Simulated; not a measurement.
# S4K4Na4, PBE: a self-consistent calculation at fixed positions

Program: an electronic-structure code (development build), plane waves with its own PAW datasets. The cell is a known structure type with other elements put in, then strained and with its atoms displaced. It was generated, and needn't be a real material.

## Input

Lengths are in Å, energies in eV and positions fractional. Keys for the starting density, mixing and convergence are left out.

```yaml
crystal:
  lattice:
    - [8.007648, 0.028083, -0.028513]
    - [0.01692, 4.987134, -0.031234]
    - [-0.031002, -0.056367, 8.729226]
  atoms:
    - { symbol: S, position: [0.277866, 0.147773, 0.881927] }
    - { symbol: S, position: [0.196367, 0.745479, 0.362759] }
    - { symbol: S, position: [0.759334, 0.158776, 0.599448] }
    - { symbol: S, position: [0.724227, 0.745001, 0.103006] }
    - { symbol: K, position: [0.009074, 0.306473, 0.203305] }
    - { symbol: K, position: [0.49075, 0.76859, 0.6804] }
    - { symbol: K, position: [0.496431, 0.224071, 0.354375] }
    - { symbol: K, position: [0.011288, 0.738901, 0.792437] }
    - { symbol: Na, position: [0.163217, 0.262702, 0.550956] }
    - { symbol: Na, position: [0.346886, 0.768071, 0.048135] }
    - { symbol: Na, position: [0.641126, 0.235679, 0.95094] }
    - { symbol: Na, position: [0.812025, 0.725916, 0.403895] }
kpoints:
  mp_grid: { grid: [3, 4, 2], shift: [0.0, 0.5, 0.0] }
magnetization:
  spin_polarized: false
scf:
  occupations: { method: fermi_dirac }
  lower_state_search: "off"
hamiltonian:
  pseudopotentials: { kind: paw }
  xc: pbe
basis:
  ecutwfc: 420
```

## Result

- Free energy: -15716.6457 eV per cell, -1309.7205 eV per atom (its zero depends on the PAW datasets)
- Energy extrapolated to zero smearing: -15716.6457 eV per cell
- Valence electrons: 96
- k-points at the start of the run: 12
- Spin: not polarised

Electrons near each atom are the smooth valence density's integral over a sphere (radii in Å: S 1.32, K 1.40, Na 1.40). The spheres may overlap, only waves up to 11 Å⁻¹ are summed, and the values aren't ionic charges.

| Atom | Electrons |
|---|---|
| S 1 | 5.26 |
| S 2 | 5.22 |
| S 3 | 5.23 |
| S 4 | 5.22 |
| K 5 | 7.84 |
| K 6 | 7.86 |
| K 7 | 7.84 |
| K 8 | 7.83 |
| Na 9 | 8.21 |
| Na 10 | 8.33 |
| Na 11 | 8.23 |
| Na 12 | 8.28 |

Long-wave Fourier components of the smooth valence density, as the integral over the cell of the density times exp(-iG·r), in electrons:

| h k l | d, Å | Re | Im |
|---|---|---|---|
| 0 0 1 | 8.729 | -2.32 | -1.70 |
| 1 0 0 | 8.007 | -2.27 | -1.09 |
| 1 0 -1 | 5.921 | -9.38 | 1.97 |
| 1 0 1 | 5.880 | -4.02 | -3.28 |
| 0 1 0 | 4.987 | 4.11 | 2.13 |
| 0 0 2 | 4.364 | 6.32 | 3.93 |
| 0 1 -1 | 4.354 | 2.75 | -2.22 |
| 0 1 1 | 4.306 | -0.37 | 8.42 |
| 1 1 0 | 4.246 | -7.38 | 0.00 |
| 1 -1 0 | 4.220 | -5.45 | -1.69 |
| 2 0 0 | 4.004 | -2.60 | -4.16 |
| 1 0 -2 | 3.844 | -6.37 | 1.00 |
| 1 1 -1 | 3.840 | 12.8 | -7.50 |
| 1 0 2 | 3.821 | -10.3 | 0.03 |

This state isn't known to be the ground state.
